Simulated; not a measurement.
# O8As4Br4, a composed functional: a self-consistent calculation at fixed positions

Program: an electronic-structure code (development build), plane waves with its own PAW datasets. The cell is a known structure type with other elements put in, at an estimated volume. It was generated, and needn't be a real material.

## Input

Lengths are in Å, energies in eV and positions fractional. Keys for the starting density, mixing and convergence are left out.

```yaml
crystal:
  lattice:
    - [6.987527, 0.0, 0.0]
    - [0.0, 7.42323, 0.0]
    - [0.0, 0.0, 5.181514]
  atoms:
    - { symbol: O, position: [0.267, 0.0455, 0.25] }
    - { symbol: O, position: [0.733, 0.9545, 0.75] }
    - { symbol: O, position: [0.267, 0.4545, 0.75] }
    - { symbol: O, position: [0.733, 0.5455, 0.25] }
    - { symbol: As, position: [0.1463, 0.8635, 0.25] }
    - { symbol: As, position: [0.8537, 0.1365, 0.75] }
    - { symbol: As, position: [0.1463, 0.6365, 0.75] }
    - { symbol: As, position: [0.8537, 0.3635, 0.25] }
    - { symbol: Br, position: [0.3615, 0.3967, 0.25] }
    - { symbol: Br, position: [0.6385, 0.6033, 0.75] }
    - { symbol: Br, position: [0.3615, 0.1033, 0.75] }
    - { symbol: Br, position: [0.6385, 0.8967, 0.25] }
    - { symbol: O, position: [0.266, 0.75, 0.0] }
    - { symbol: O, position: [0.734, 0.25, 0.5] }
    - { symbol: O, position: [0.734, 0.25, 0.0] }
    - { symbol: O, position: [0.266, 0.75, 0.5] }
kpoints:
  mp_grid: { grid: [3, 3, 4], shift: [0.5, 0.0, 0.5] }
magnetization:
  spin_polarized: false
scf:
  occupations: { method: fermi_dirac }
  lower_state_search: "off"
hamiltonian:
  pseudopotentials: { kind: paw }
  xc: { exchange: b88, correlation: pbe }
basis:
  ecutwfc: 420
```

## Result

- Free energy: -35176.3932 eV per cell, -2198.5246 eV per atom (its zero depends on the PAW datasets)
- Energy extrapolated to zero smearing: -35176.1058 eV per cell
- Valence electrons: 136
- k-points at the start of the run: 8
- Spin: not polarised

Electrons near each atom are the smooth valence density's integral over a sphere (radii in Å: O 0.95, As 1.40, Br 1.40). The spheres may overlap, only waves up to 11 Å⁻¹ are summed, and the values aren't ionic charges.

| Atom | Electrons |
|---|---|
| O 1 | 5.75 |
| O 2 | 5.75 |
| O 3 | 5.75 |
| O 4 | 5.75 |
| As 5 | 16.02 |
| As 6 | 16.02 |
| As 7 | 16.02 |
| As 8 | 16.02 |
| Br 9 | 5.73 |
| Br 10 | 5.73 |
| Br 11 | 5.73 |
| Br 12 | 5.73 |
| O 13 | 5.82 |
| O 14 | 5.82 |
| O 15 | 5.82 |
| O 16 | 5.82 |

Long-wave Fourier components of the smooth valence density, as its integral over the cell times exp(-iG·r), in electrons:

| h k l | d, Å | Re | Im |
|---|---|---|---|
| 1 0 0 | 6.987 | 12.9 | 0.00 |
| 1 1 0 | 5.088 | 36.1 | 0.00 |
| 1 -1 0 | 5.088 | -36.1 | 0.00 |
| 0 2 0 | 3.712 | -5.48 | 0.00 |
| 1 1 1 | 3.630 | -32.4 | 0.00 |
| 1 1 -1 | 3.630 | 32.4 | 0.00 |
| 1 -1 1 | 3.630 | -32.4 | 0.00 |
| 1 -1 -1 | 3.630 | 32.4 | 0.00 |
| 2 0 0 | 3.494 | -51.3 | 0.00 |
| 1 2 0 | 3.278 | -5.75 | 0.00 |
| 1 -2 0 | 3.278 | -5.75 | 0.00 |
| 2 1 0 | 3.161 | 34.2 | 0.00 |
| 2 -1 0 | 3.161 | -34.2 | 0.00 |
| 0 2 1 | 3.017 | 40.5 | 0.00 |

This state isn't known to be the ground state.
